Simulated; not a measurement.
# IYbBi2F4, PBE: a self-consistent calculation at fixed positions

Program: an electronic-structure code (development build), plane waves with its own PAW datasets. The cell is a known structure type with other elements put in, at an estimated volume. It was generated, and needn't be a real material.

## Input

Lengths are in Å, energies in eV and positions fractional. Keys for the starting density, mixing and convergence are left out.

```yaml
crystal:
  lattice:
    - [3.989844, 0.0, 0.0]
    - [0.0, 3.989844, 0.0]
    - [0.0, 0.0, 9.830976]
  atoms:
    - { symbol: I, position: [0.0, 0.0, 0.5] }
    - { symbol: Yb, position: [0.0, 0.0, 0.0] }
    - { symbol: Bi, position: [0.5, 0.5, 0.7429] }
    - { symbol: Bi, position: [0.5, 0.5, 0.2571] }
    - { symbol: F, position: [0.5, 0.0, 0.862] }
    - { symbol: F, position: [0.0, 0.5, 0.862] }
    - { symbol: F, position: [0.5, 0.0, 0.138] }
    - { symbol: F, position: [0.0, 0.5, 0.138] }
kpoints:
  mp_grid: { grid: [5, 5, 2], shift: [0.0, 0.0, 0.0] }
magnetization:
  spin_polarized: false
scf:
  occupations: { method: fermi_dirac, width: 0.0589 }
  lower_state_search: "off"
hamiltonian:
  pseudopotentials: { kind: paw }
  xc: pbe
basis:
  ecutwfc: 420
```

## Result

- Free energy: -49336.4113 eV per cell, -6167.0514 eV per atom (its zero depends on the PAW datasets)
- Energy extrapolated to zero smearing: -49336.3745 eV per cell
- Valence electrons: 99
- k-points at the start of the run: 12
- Spin: not polarised

Electrons near each atom are the smooth valence density's integral over a sphere (radii in Å: I 1.40, Yb 1.40, Bi 1.40, F 0.96). The spheres may overlap, only waves up to 11 Å⁻¹ are summed, and the values aren't ionic charges.

| Atom | Electrons |
|---|---|
| I 1 | 15.01 |
| Yb 2 | 22.08 |
| Bi 3 | 12.70 |
| Bi 4 | 12.70 |
| F 5 | 6.74 |
| F 6 | 6.74 |
| F 7 | 6.74 |
| F 8 | 6.74 |

Long-wave Fourier components of the smooth valence density, as its integral over the cell times exp(-iG·r), in electrons:

| h k l | d, Å | Re | Im |
|---|---|---|---|
| 0 0 1 | 9.831 | 23.2 | 0.00 |
| 0 0 2 | 4.915 | 7.38 | 0.00 |
| 0 1 0 | 3.990 | 11.2 | 0.00 |
| 1 0 0 | 3.990 | 11.2 | 0.00 |
| 0 1 1 | 3.697 | 7.34 | 0.00 |
| 0 1 -1 | 3.697 | 7.34 | 0.00 |
| 1 0 1 | 3.697 | 7.34 | 0.00 |
| 1 0 -1 | 3.697 | 7.34 | 0.00 |
| 0 0 3 | 3.277 | -10.5 | 0.00 |
| 0 1 2 | 3.098 | 43.3 | 0.00 |
| 0 1 -2 | 3.098 | 43.3 | 0.00 |
| 1 0 2 | 3.098 | 43.3 | 0.00 |
| 1 0 -2 | 3.098 | 43.3 | 0.00 |
| 1 1 0 | 2.821 | 19.1 | 0.00 |

This state isn't known to be the ground state.
